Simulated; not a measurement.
# Ag2Cd4As2Se8, a composed functional: a self-consistent calculation at fixed positions

Program: an electronic-structure code (development build), plane waves with its own PAW datasets. The cell is a slab in vacuum. It was generated, and needn't be a real material.

## Input

Lengths are in Å, energies in eV and positions fractional. Keys for the starting density, mixing and convergence are left out.

```yaml
crystal:
  lattice:
    - [6.683635, 0.0, 0.0]
    - [0.009659, 8.243689, 0.0]
    - [0.0, 0.0, 18.107312]
  atoms:
    - { symbol: Ag, position: [0.510219, 0.994446, 0.138091] }
    - { symbol: Ag, position: [0.034116, 0.507091, 0.25397] }
    - { symbol: Cd, position: [0.500944, 0.254777, 0.333798] }
    - { symbol: Cd, position: [0.026499, 0.272718, 0.079997] }
    - { symbol: Cd, position: [0.52439, 0.723025, 0.319315] }
    - { symbol: Cd, position: [0.999681, 0.77029, 0.076154] }
    - { symbol: As, position: [0.543886, 0.514147, 0.114047] }
    - { symbol: As, position: [0.013138, 0.037409, 0.267989] }
    - { symbol: Se, position: [0.386671, 0.262236, 0.07798] }
    - { symbol: Se, position: [0.894621, 0.257729, 0.303531] }
    - { symbol: Se, position: [0.416661, 0.719552, 0.053353] }
    - { symbol: Se, position: [0.882803, 0.786968, 0.33161] }
    - { symbol: Se, position: [0.347138, 0.006892, 0.247732] }
    - { symbol: Se, position: [0.855714, 0.494381, 0.121712] }
    - { symbol: Se, position: [0.415106, 0.499465, 0.25224] }
    - { symbol: Se, position: [0.904777, 0.984615, 0.127457] }
kpoints:
  mp_grid: { grid: [3, 3, 1], shift: [0.5, 0.0, 0.0] }
magnetization:
  spin_polarized: false
scf:
  occupations: { method: methfessel_paxton, width: 0.105 }
  lower_state_search: "off"
hamiltonian:
  pseudopotentials: { kind: paw }
  xc: { exchange: { b88: 0.7, slater: 0.3 }, correlation: lda }
basis:
  ecutwfc: 420
```

## Result

- Free energy: -101809.2781 eV per cell, -6363.0799 eV per atom (its zero depends on the PAW datasets)
- Energy extrapolated to zero smearing: -101809.2803 eV per cell
- Valence electrons: 276
- k-points at the start of the run: 5
- Spin: not polarised

Electrons near each atom are the smooth valence density's integral over a sphere (radii in Å: Ag 1.40, Cd 1.40, As 1.40, Se 1.40). The spheres may overlap, only waves up to 11 Å⁻¹ are summed, and the values aren't ionic charges.

| Atom | Electrons |
|---|---|
| Ag 1 | 18.22 |
| Ag 2 | 18.11 |
| Cd 3 | 18.69 |
| Cd 4 | 18.97 |
| Cd 5 | 18.86 |
| Cd 6 | 19.08 |
| As 7 | 14.59 |
| As 8 | 14.47 |
| Se 9 | 15.17 |
| Se 10 | 15.43 |
| Se 11 | 15.16 |
| Se 12 | 15.03 |
| Se 13 | 15.35 |
| Se 14 | 15.60 |
| Se 15 | 15.23 |
| Se 16 | 15.51 |

Long-wave Fourier components of the smooth valence density, as its integral over the cell times exp(-iG·r), in electrons:

| h k l | d, Å | Re | Im |
|---|---|---|---|
| 0 0 1 | 18.107 | 76.0 | -206 |
| 0 0 2 | 9.054 | -63.1 | -58.2 |
| 0 1 0 | 8.244 | -5.61 | -1.14 |
| 0 1 1 | 7.503 | -8.25 | 4.73 |
| 0 1 -1 | 7.503 | 0.84 | 0.43 |
| 1 0 0 | 6.684 | -1.26 | 2.14 |
| 1 0 1 | 6.270 | 13.4 | -7.92 |
| 1 0 -1 | 6.270 | 4.95 | -10.8 |
| 0 1 2 | 6.095 | -4.35 | 8.27 |
| 0 1 -2 | 6.095 | -1.65 | 8.19 |
| 0 0 3 | 6.036 | 38.0 | -31.2 |
| 1 0 2 | 5.377 | -4.60 | -14.4 |
| 1 0 -2 | 5.377 | 7.96 | 10.7 |
| 1 1 0 | 5.195 | -2.21 | -7.63 |

This state isn't known to be the ground state.
